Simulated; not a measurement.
# ErO4H8, r2SCAN: a self-consistent calculation at fixed positions

Program: an electronic-structure code (development build), plane waves with its own PAW datasets. The system is an isolated atom, molecule or cluster in a periodic box.

## Input

Lengths are in Å, energies in eV and positions fractional. Keys for the starting density, mixing and convergence are left out.

```yaml
crystal:
  lattice:
    - [14.346726, 0.0, 0.0]
    - [0.0, 14.507744, 0.0]
    - [0.0, 0.0, 14.812615]
  atoms:
    - { symbol: Er, position: [0.518969456, 0.48052166, 0.470523005], spin: 3 }
    - { symbol: O, position: [0.582001924, 0.526669622, 0.628536601] }
    - { symbol: H, position: [0.552308834, 0.513203991, 0.686209909] }
    - { symbol: H, position: [0.637356984, 0.561521107, 0.64302327] }
    - { symbol: O, position: [0.642533009, 0.378123521, 0.384824244] }
    - { symbol: H, position: [0.666234087, 0.320384182, 0.407371243] }
    - { symbol: H, position: [0.676020034, 0.392241092, 0.329375379] }
    - { symbol: O, position: [0.487401689, 0.628494804, 0.372353646] }
    - { symbol: H, position: [0.446278192, 0.679615818, 0.38787187] }
    - { symbol: H, position: [0.517254494, 0.647107415, 0.313790091] }
    - { symbol: O, position: [0.362569403, 0.391097775, 0.484632981] }
    - { symbol: H, position: [0.332136289, 0.371740884, 0.538277956] }
    - { symbol: H, position: [0.323979966, 0.364141489, 0.436429568] }
kpoints:
  mp_grid: { grid: [1, 1, 1], shift: [0.0, 0.0, 0.0] }
magnetization:
  spin_polarized: true
scf:
  occupations: { method: fermi_dirac }
hamiltonian:
  pseudopotentials: { kind: paw }
  xc: r2scan
total_charge: 1
basis:
  ecutwfc: 500
```

## Result

- Free energy: -14497.0818 eV per cell, -1115.1601 eV per atom (its zero depends on the PAW datasets)
- Energy extrapolated to zero smearing: -14497.0538 eV per cell
- Valence electrons: 53
- k-points at the start of the run: 1
- Spin: collinear
- Total spin moment of the cell: about 3.0 μB

Electrons near each atom are the smooth valence density's integral over a sphere (radii in Å: Er 1.40, O 0.95, H 0.66). The spheres may overlap, only waves up to 11 Å⁻¹ are summed, and the values aren't ionic charges. The spin moments are the program's own, from other spheres that don't overlap.

| Atom | Electrons | Spin moment, μB |
|---|---|---|
| Er 1 | 19.74 | 2.28 |
| O 2 | 6.00 | 0.01 |
| H 3 | 1.02 | 0.00 |
| H 4 | 1.04 | 0.00 |
| O 5 | 6.00 | 0.01 |
| H 6 | 1.05 | 0.00 |
| H 7 | 1.02 | 0.00 |
| O 8 | 5.96 | 0.01 |
| H 9 | 1.02 | 0.00 |
| H 10 | 0.94 | 0.00 |
| O 11 | 6.00 | 0.01 |
| H 12 | 1.09 | 0.00 |
| H 13 | 1.00 | 0.00 |

Long-wave Fourier components of the smooth valence density, as its integral over the cell times exp(-iG·r), in electrons:

| h k l | d, Å | Re | Im |
|---|---|---|---|
| 0 0 1 | 14.813 | -44.3 | -9.65 |
| 0 1 0 | 14.508 | -44.8 | -5.92 |
| 1 0 0 | 14.347 | -44.6 | 5.85 |
| 0 1 1 | 10.365 | 36.6 | 12.6 |
| 0 1 -1 | 10.365 | 39.3 | 0.59 |
| 1 0 1 | 10.305 | 38.2 | 4.82 |
| 1 0 -1 | 10.305 | 36.7 | -10.9 |
| 1 1 0 | 10.201 | 38.9 | -3.49 |
| 1 -1 0 | 10.201 | 37.9 | -7.53 |
| 1 1 1 | 8.402 | -32.6 | -8.40 |
| 1 1 -1 | 8.402 | -32.0 | 8.24 |
| 1 -1 1 | 8.402 | -32.7 | 4.79 |
| 1 -1 -1 | 8.402 | -33.7 | 8.03 |
| 0 0 2 | 7.406 | 24.7 | 15.6 |

This state isn't known to be the ground state.
